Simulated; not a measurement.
# ScO6H6, PBE: a self-consistent calculation at fixed positions

Program: an electronic-structure code (development build), plane waves with its own PAW datasets. The system is an isolated atom, molecule or cluster in a periodic box.

## Input

Lengths are in Å, energies in eV and positions fractional. Keys for the starting density, mixing and convergence are left out.

```yaml
crystal:
  lattice:
    - [16.715528, 0.0, 0.0]
    - [0.0, 16.715528, 0.0]
    - [0.0, 0.0, 16.715528]
  atoms:
    - { symbol: Sc, position: [0.5, 0.5, 0.5] }
    - { symbol: O, position: [0.643899845, 0.5, 0.5] }
    - { symbol: H, position: [0.668427937, 0.5, 0.55264566] }
    - { symbol: O, position: [0.5, 0.643899845, 0.5] }
    - { symbol: H, position: [0.5, 0.668427937, 0.55264566] }
    - { symbol: O, position: [0.356100155, 0.5, 0.5] }
    - { symbol: H, position: [0.331572063, 0.5, 0.55264566] }
    - { symbol: O, position: [0.5, 0.356100155, 0.5] }
    - { symbol: H, position: [0.5, 0.331572063, 0.55264566] }
    - { symbol: O, position: [0.5, 0.5, 0.643899845] }
    - { symbol: H, position: [0.5, 0.55264566, 0.668427937] }
    - { symbol: O, position: [0.5, 0.5, 0.356100155] }
    - { symbol: H, position: [0.5, 0.55264566, 0.331572063] }
kpoints:
  mp_grid: { grid: [1, 1, 1], shift: [0.0, 0.0, 0.0] }
magnetization:
  spin_polarized: false
scf:
  occupations: { method: fermi_dirac }
  lower_state_search: "off"
hamiltonian:
  pseudopotentials: { kind: paw }
  xc: pbe
total_charge: 1
basis:
  ecutwfc: 420
```

## Result

- Free energy: -5620.6308 eV per cell, -432.3562 eV per atom (its zero depends on the PAW datasets)
- Energy extrapolated to zero smearing: -5620.2772 eV per cell
- Valence electrons: 52
- k-points at the start of the run: 1
- Spin: not polarised

Electrons near each atom are the smooth valence density's integral over a sphere (radii in Å: Sc 1.40, O 0.95, H 0.66). The spheres may overlap, only waves up to 11 Å⁻¹ are summed, and the values aren't ionic charges.

| Atom | Electrons |
|---|---|
| Sc 1 | 9.08 |
| O 2 | 5.56 |
| H 3 | 1.03 |
| O 4 | 5.57 |
| H 5 | 1.03 |
| O 6 | 5.56 |
| H 7 | 1.03 |
| O 8 | 5.56 |
| H 9 | 1.03 |
| O 10 | 5.59 |
| H 11 | 1.03 |
| O 12 | 5.56 |
| H 13 | 1.03 |

Long-wave Fourier components of the smooth valence density, as its integral over the cell times exp(-iG·r), in electrons:

| h k l | d, Å | Re | Im |
|---|---|---|---|
| 0 0 1 | 16.715 | -45.7 | 0.94 |
| 0 1 0 | 16.715 | -45.8 | 0.47 |
| 1 0 0 | 16.715 | -45.9 | 0.00 |
| 0 1 1 | 11.820 | 39.7 | -0.99 |
| 0 1 -1 | 11.820 | 39.7 | 0.46 |
| 1 0 1 | 11.820 | 39.8 | -0.73 |
| 1 0 -1 | 11.820 | 39.8 | 0.73 |
| 1 1 0 | 11.820 | 39.8 | -0.46 |
| 1 -1 0 | 11.820 | 39.8 | 0.46 |
| 1 1 1 | 9.651 | -33.9 | 0.78 |
| 1 1 -1 | 9.651 | -33.9 | -0.26 |
| 1 -1 1 | 9.651 | -33.9 | 0.26 |
| 1 -1 -1 | 9.651 | -33.9 | -0.78 |
| 0 0 2 | 8.358 | 31.9 | -1.67 |

This state isn't known to be the ground state.
